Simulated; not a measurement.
# Mo2Al2B2, PBE: a self-consistent calculation at fixed positions

Program: an electronic-structure code (development build), plane waves with its own PAW datasets. The cell is strained, with displaced atoms. It was generated, and needn't be a real material.

## Input

Lengths are in Å, energies in eV and positions fractional. Keys for the starting density, mixing and convergence are left out.

```yaml
crystal:
  lattice:
    - [3.098189, 0.041449, 0.001632]
    - [1.458894, -6.767218, 0.043659]
    - [-0.001579, 0.019041, -3.054313]
  atoms:
    - { symbol: Mo, position: [0.388269, 0.177267, 0.77955] }
    - { symbol: Mo, position: [0.610494, 0.811319, 0.272763] }
    - { symbol: Al, position: [0.149537, 0.601336, 0.794878] }
    - { symbol: Al, position: [0.776399, 0.415726, 0.312348] }
    - { symbol: B, position: [0.969042, 0.054597, 0.221632] }
    - { symbol: B, position: [0.995273, 0.914777, 0.786181] }
kpoints:
  mp_grid: { grid: [6, 3, 6], shift: [0.5, 0.5, 0.0] }
magnetization:
  spin_polarized: false
scf:
  occupations: { method: fermi_dirac }
  lower_state_search: "off"
hamiltonian:
  pseudopotentials: { kind: paw }
  xc: pbe
basis:
  ecutwfc: 420
```

## Result

- Free energy: -11300.2172 eV per cell, -1883.3695 eV per atom (its zero depends on the PAW datasets)
- Energy extrapolated to zero smearing: -11300.1969 eV per cell
- Valence electrons: 40
- k-points at the start of the run: 54
- Spin: not polarised

Electrons near each atom are the smooth valence density's integral over a sphere (radii in Å: Mo 1.40, Al 1.40, B 1.15). The spheres may overlap, only waves up to 11 Å⁻¹ are summed, and the values aren't ionic charges.

| Atom | Electrons |
|---|---|
| Mo 1 | 13.10 |
| Mo 2 | 13.39 |
| Al 3 | 3.00 |
| Al 4 | 2.74 |
| B 5 | 3.49 |
| B 6 | 3.60 |

Long-wave Fourier components of the smooth valence density, as the integral over the cell of the density times exp(-iG·r), in electrons:

| h k l | d, Å | Re | Im |
|---|---|---|---|
| 0 1 0 | 6.786 | 11.0 | 1.01 |
| 0 2 0 | 3.393 | -8.88 | -0.51 |
| 0 0 1 | 3.054 | 0.90 | -0.07 |
| 1 0 0 | 3.037 | -8.72 | 0.44 |
| 1 1 0 | 3.002 | -11.3 | 0.06 |
| 0 1 -1 | 2.798 | -10.7 | -2.26 |
| 0 1 1 | 2.772 | 12.1 | -1.58 |
| 1 -1 0 | 2.588 | 5.19 | -0.21 |
| 1 2 0 | 2.525 | 1.49 | 0.40 |
| 0 2 -1 | 2.284 | -6.58 | -1.64 |
| 0 3 0 | 2.262 | -9.66 | -0.98 |
| 0 2 1 | 2.256 | 6.76 | -0.91 |
| 1 0 1 | 2.155 | 6.48 | -0.89 |
| 1 0 -1 | 2.152 | -6.10 | -1.04 |

This state isn't known to be the ground state.
